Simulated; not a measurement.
# Y2As2O8, r2SCAN: a self-consistent calculation at fixed positions

Program: an electronic-structure code (development build), plane waves with its own PAW datasets. The cell matches entry 1010919 of the Crystallography Open Database, at 0.977 times its volume per atom.

## Input

Lengths are in Å, energies in eV and positions fractional. Keys for the starting density, mixing and convergence are left out.

```yaml
crystal:
  lattice:
    - [-3.4188, 3.4188, 3.110662]
    - [3.4188, -3.4188, 3.110662]
    - [3.4188, 3.4188, -3.110662]
  atoms:
    - { symbol: "Y", position: [0.0, 0.0, 0.0] }
    - { symbol: "Y", position: [0.75, 0.25, 0.5] }
    - { symbol: As, position: [0.5, 0.5, 0.0] }
    - { symbol: As, position: [0.25, 0.75, 0.5] }
    - { symbol: O, position: [0.477, 0.301, 0.176] }
    - { symbol: O, position: [0.051, 0.375, 0.324] }
    - { symbol: O, position: [0.125, 0.301, 0.824] }
    - { symbol: O, position: [0.051, 0.727, 0.676] }
    - { symbol: O, position: [0.273, 0.949, 0.324] }
    - { symbol: O, position: [0.699, 0.523, 0.824] }
    - { symbol: O, position: [0.625, 0.949, 0.676] }
    - { symbol: O, position: [0.699, 0.875, 0.176] }
kpoints:
  mp_grid: { grid: [4, 4, 4], shift: [0.0, 0.0, 0.0] }
magnetization:
  spin_polarized: false
scf:
  occupations: { method: fermi_dirac }
  lower_state_search: "off"
hamiltonian:
  pseudopotentials: { kind: paw }
  xc: r2scan
basis:
  ecutwfc: 500
```

## Result

- Free energy: -22005.9445 eV per cell, -1833.8287 eV per atom (its zero depends on the PAW datasets)
- Energy extrapolated to zero smearing: -22005.9445 eV per cell
- Valence electrons: 100
- k-points at the start of the run: 13
- Spin: not polarised

Electrons near each atom are the smooth valence density's integral over a sphere (radii in Å: Y 1.40, As 1.40, O 0.95). The spheres may overlap, only waves up to 11 Å⁻¹ are summed, and the values aren't ionic charges.

| Atom | Electrons |
|---|---|
| Y 1 | 9.24 |
| Y 2 | 9.24 |
| As 3 | 16.30 |
| As 4 | 16.30 |
| O 5 | 5.85 |
| O 6 | 5.85 |
| O 7 | 5.85 |
| O 8 | 5.85 |
| O 9 | 5.85 |
| O 10 | 5.85 |
| O 11 | 5.85 |
| O 12 | 5.85 |

Long-wave Fourier components of the smooth valence density, as its integral over the cell times exp(-iG·r), in electrons:

| h k l | d, Å | Re | Im |
|---|---|---|---|
| 1 0 0 | 4.602 | -3.67 | -3.67 |
| 0 1 0 | 4.602 | -3.67 | 3.67 |
| 0 1 -1 | 4.602 | -3.67 | -3.67 |
| 1 0 -1 | 4.602 | -3.67 | 3.67 |
| 1 -1 1 | 3.419 | 40.9 | 0.00 |
| 1 -1 -1 | 3.419 | 40.9 | 0.00 |
| 0 1 1 | 2.744 | -12.5 | -12.5 |
| 0 1 -2 | 2.744 | -12.5 | 12.5 |
| 1 0 1 | 2.744 | -12.5 | 12.5 |
| 1 0 -2 | 2.744 | -12.5 | -12.5 |
| 2 -1 0 | 2.744 | -12.5 | 12.5 |
| 1 -2 0 | 2.744 | -12.5 | 12.5 |
| 1 -2 1 | 2.744 | -12.5 | -12.5 |
| 2 -1 -1 | 2.744 | -12.5 | -12.5 |

This state isn't known to be the ground state.
